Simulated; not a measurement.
# O6Ba2B2Ca, r2SCAN with spin-orbit coupling: a self-consistent calculation at fixed positions

Program: an electronic-structure code (development build), plane waves with its own PAW datasets. The cell matches entry 1510656 of the Crystallography Open Database, at 1.003 times its volume per atom.

## Input

Lengths are in Å, energies in eV and positions fractional. Keys for the starting density, mixing and convergence are left out.

```yaml
crystal:
  lattice:
    - [0.0, 5.436877, 0.0]
    - [4.822326, -2.718439, 0.0]
    - [-1.564273, 2.718439, -5.786831]
  atoms:
    - { symbol: O, position: [0.278, 0.378, 0.822] }
    - { symbol: O, position: [0.722, 0.622, 0.178] }
    - { symbol: Ba, position: [0.21117, 0.73919, 0.31685] }
    - { symbol: Ba, position: [0.78883, 0.26081, 0.68315] }
    - { symbol: O, position: [0.297, 0.7617, 0.7257] }
    - { symbol: O, position: [0.261, 0.2383, 0.2743] }
    - { symbol: O, position: [0.703, 0.2383, 0.2743] }
    - { symbol: O, position: [0.739, 0.7617, 0.7257] }
    - { symbol: B, position: [0.437, 0.626, 0.752] }
    - { symbol: B, position: [0.563, 0.374, 0.248] }
    - { symbol: Ca, position: [0.0, 0.0, 0.0] }
kpoints:
  mp_grid: { grid: [4, 4, 3], shift: [0.0, 0.5, 0.0] }
magnetization:
  noncollinear: true
  spin_orbit: true
scf:
  occupations: { method: fermi_dirac }
hamiltonian:
  pseudopotentials: { kind: paw_fr }
  xc: r2scan
basis:
  ecutwfc: 500
```

## Result

- Free energy: -17466.0891 eV per cell, -1587.8263 eV per atom (its zero depends on the PAW datasets)
- Energy extrapolated to zero smearing: -17466.0891 eV per cell
- Valence electrons: 72
- k-points at the start of the run: 24
- Spin: spinor wavefunctions, with every site's spin moment under 0.01 μB

Electrons near each atom are the smooth valence density's integral over a sphere (radii in Å: O 0.95, Ba 1.40, B 1.15, Ca 1.40). The spheres may overlap, only waves up to 11 Å⁻¹ are summed, and the values aren't ionic charges.

| Atom | Electrons |
|---|---|
| O 1 | 5.89 |
| O 2 | 5.89 |
| Ba 3 | 7.38 |
| Ba 4 | 7.38 |
| O 5 | 5.89 |
| O 6 | 5.89 |
| O 7 | 5.89 |
| O 8 | 5.89 |
| B 9 | 5.25 |
| B 10 | 5.25 |
| Ca 11 | 8.65 |

Long-wave Fourier components of the smooth valence density, as its integral over the cell times exp(-iG·r), in electrons:

| h k l | d, Å | Re | Im |
|---|---|---|---|
| 0 0 1 | 5.787 | 3.92 | 0.00 |
| 0 1 0 | 4.655 | -2.39 | 0.00 |
| 1 0 0 | 4.565 | 1.02 | 0.00 |
| 1 -1 1 | 4.565 | 1.02 | 0.00 |
| 0 1 -1 | 4.202 | 10.6 | 0.00 |
| 1 0 1 | 4.164 | 6.42 | 0.00 |
| 1 -1 0 | 4.164 | 6.42 | 0.00 |
| 0 1 1 | 3.238 | -4.74 | 0.00 |
| 1 0 -1 | 3.194 | 2.79 | 0.00 |
| 1 -1 2 | 3.194 | 2.79 | 0.00 |
| 0 0 2 | 2.893 | -23.8 | 0.00 |
| 0 1 -2 | 2.808 | 4.21 | 0.00 |
| 1 0 2 | 2.805 | 21.6 | 0.00 |
| 1 -1 -1 | 2.805 | 21.6 | 0.00 |

This state isn't known to be the ground state.
